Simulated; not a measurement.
# ScMn4Al8, PBE: a self-consistent calculation at fixed positions

Program: an electronic-structure code (development build), plane waves with its own PAW datasets. The cell is disordered. It was generated, and needn't be a real material.

## Input

Lengths are in Å, energies in eV and positions fractional. Keys for the starting density, mixing and convergence are left out.

```yaml
crystal:
  lattice:
    - [6.211056, -1.035637, 1.163919]
    - [0.206539, 5.463336, -0.09011]
    - [-0.253811, 0.079467, 5.728629]
  atoms:
    - { symbol: Sc, position: [0.572448, 0.482093, 0.754047] }
    - { symbol: Mn, position: [0.32809, 0.86579, 0.757246] }
    - { symbol: Mn, position: [0.790968, 0.046837, 0.943463] }
    - { symbol: Mn, position: [0.598263, 0.775348, 0.33565] }
    - { symbol: Mn, position: [0.959268, 0.774776, 0.617985] }
    - { symbol: Al, position: [0.204907, 0.238182, 0.954357] }
    - { symbol: Al, position: [0.315679, 0.936952, 0.18573] }
    - { symbol: Al, position: [0.187611, 0.516817, 0.280321] }
    - { symbol: Al, position: [0.969955, 0.815477, 0.195508] }
    - { symbol: Al, position: [0.931964, 0.484686, 0.945017] }
    - { symbol: Al, position: [0.019866, 0.25809, 0.600425] }
    - { symbol: Al, position: [0.812387, 0.424496, 0.349881] }
    - { symbol: Al, position: [0.496398, 0.326338, 0.197228] }
kpoints:
  mp_grid: { grid: [3, 4, 3], shift: [0.0, 0.0, 0.0] }
magnetization:
  spin_polarized: false
scf:
  occupations: { method: fermi_dirac }
  lower_state_search: "off"
hamiltonian:
  pseudopotentials: { kind: paw }
  xc: pbe
basis:
  ecutwfc: 420
```

## Result

- Free energy: -22020.2408 eV per cell, -1693.8647 eV per atom (its zero depends on the PAW datasets)
- Energy extrapolated to zero smearing: -22019.9880 eV per cell
- Valence electrons: 95
- k-points at the start of the run: 19
- Spin: not polarised

Electrons near each atom are the smooth valence density's integral over a sphere (radii in Å: Sc 1.40, Mn 1.40, Al 1.40). The spheres may overlap, only waves up to 11 Å⁻¹ are summed, and the values aren't ionic charges.

| Atom | Electrons |
|---|---|
| Sc 1 | 9.72 |
| Mn 2 | 14.29 |
| Mn 3 | 14.53 |
| Mn 4 | 14.55 |
| Mn 5 | 14.67 |
| Al 6 | 2.76 |
| Al 7 | 2.80 |
| Al 8 | 2.82 |
| Al 9 | 2.99 |
| Al 10 | 2.89 |
| Al 11 | 2.54 |
| Al 12 | 2.87 |
| Al 13 | 2.64 |

Long-wave Fourier components of the smooth valence density, as its integral over the cell times exp(-iG·r), in electrons:

| h k l | d, Å | Re | Im |
|---|---|---|---|
| 1 0 0 | 6.291 | -3.98 | 13.7 |
| 0 0 1 | 5.681 | -0.63 | 18.1 |
| 0 1 0 | 5.423 | 13.0 | 27.5 |
| 1 0 1 | 4.537 | 4.95 | 9.01 |
| 1 -1 0 | 4.396 | 3.68 | 2.99 |
| 1 0 -1 | 3.955 | -7.46 | -2.25 |
| 0 1 1 | 3.949 | 5.51 | -13.0 |
| 0 1 -1 | 3.896 | 12.2 | -22.1 |
| 1 1 0 | 3.869 | 6.16 | -1.45 |
| 1 -1 1 | 3.629 | 10.0 | 5.84 |
| 1 1 1 | 3.347 | 6.20 | 22.2 |
| 1 -1 -1 | 3.342 | -22.0 | 17.1 |
| 2 0 0 | 3.146 | 2.05 | 5.01 |
| 1 1 -1 | 3.067 | 12.9 | -12.3 |

This state isn't known to be the ground state.
